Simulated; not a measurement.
# Cs2Gd2Cd2Se6, PBE: a self-consistent calculation at fixed positions

Program: an electronic-structure code (development build), plane waves with its own PAW datasets. The cell is a known structure type with other elements put in, then strained and with its atoms displaced. It was generated, and needn't be a real material.

## Input

Lengths are in Å, energies in eV and positions fractional. Keys for the starting density, mixing and convergence are left out.

```yaml
crystal:
  lattice:
    - [4.274675, 0.095812, -0.084114]
    - [1.959152, -8.046503, 0.340452]
    - [0.220304, 0.538698, -11.632088]
  atoms:
    - { symbol: Cs, position: [0.743688, 0.490636, 0.766878] }
    - { symbol: Cs, position: [0.260988, 0.50399, 0.254469] }
    - { symbol: Gd, position: [0.004708, 0.008574, 0.507812] }
    - { symbol: Gd, position: [0.99453, 0.010926, 0.991731] }
    - { symbol: Cd, position: [0.4703, 0.082519, 0.738337] }
    - { symbol: Cd, position: [0.538922, 0.924359, 0.237303] }
    - { symbol: Se, position: [0.339704, 0.250801, 0.546013] }
    - { symbol: Se, position: [0.570598, 0.749763, 0.054299] }
    - { symbol: Se, position: [0.590949, 0.74542, 0.433278] }
    - { symbol: Se, position: [0.410693, 0.264261, 0.943001] }
    - { symbol: Se, position: [0.055239, 0.89132, 0.750072] }
    - { symbol: Se, position: [0.934096, 0.130871, 0.261891] }
kpoints:
  mp_grid: { grid: [4, 3, 2], shift: [0.5, 0.0, 0.0] }
magnetization:
  spin_polarized: false
scf:
  occupations: { method: fermi_dirac }
  lower_state_search: "off"
hamiltonian:
  pseudopotentials: { kind: paw }
  xc: pbe
basis:
  ecutwfc: 420
```

## Result

- Free energy: -79330.1548 eV per cell, -6610.8462 eV per atom (its zero depends on the PAW datasets)
- Energy extrapolated to zero smearing: -79329.2697 eV per cell
- Valence electrons: 190
- k-points at the start of the run: 12
- Spin: not polarised

Electrons near each atom are the smooth valence density's integral over a sphere (radii in Å: Cs 1.40, Gd 1.40, Cd 1.40, Se 1.40). The spheres may overlap, only waves up to 11 Å⁻¹ are summed, and the values aren't ionic charges.

| Atom | Electrons |
|---|---|
| Cs 1 | 6.70 |
| Cs 2 | 6.70 |
| Gd 3 | 15.76 |
| Gd 4 | 15.70 |
| Cd 5 | 18.79 |
| Cd 6 | 18.79 |
| Se 7 | 15.00 |
| Se 8 | 15.03 |
| Se 9 | 14.94 |
| Se 10 | 14.99 |
| Se 11 | 15.07 |
| Se 12 | 14.99 |

Long-wave Fourier components of the smooth valence density, as its integral over the cell times exp(-iG·r), in electrons:

| h k l | d, Å | Re | Im |
|---|---|---|---|
| 0 0 1 | 11.588 | -0.29 | 0.03 |
| 0 1 0 | 8.063 | 70.5 | -4.43 |
| 0 1 -1 | 6.924 | -20.3 | 0.25 |
| 0 1 1 | 6.350 | 16.1 | 4.96 |
| 0 0 2 | 5.794 | -2.49 | 1.78 |
| 0 1 -2 | 4.925 | -12.7 | 4.08 |
| 0 1 2 | 4.512 | -10.2 | -6.85 |
| 1 0 0 | 4.171 | -22.1 | -3.53 |
| 1 1 0 | 4.085 | -8.55 | -5.15 |
| 0 2 0 | 4.031 | 2.61 | -2.19 |
| 1 0 1 | 3.999 | 11.3 | 8.50 |
| 0 2 -1 | 3.921 | 1.31 | 0.28 |
| 1 1 1 | 3.866 | -18.0 | 4.39 |
| 0 0 3 | 3.863 | 1.96 | 1.65 |

This state isn't known to be the ground state.
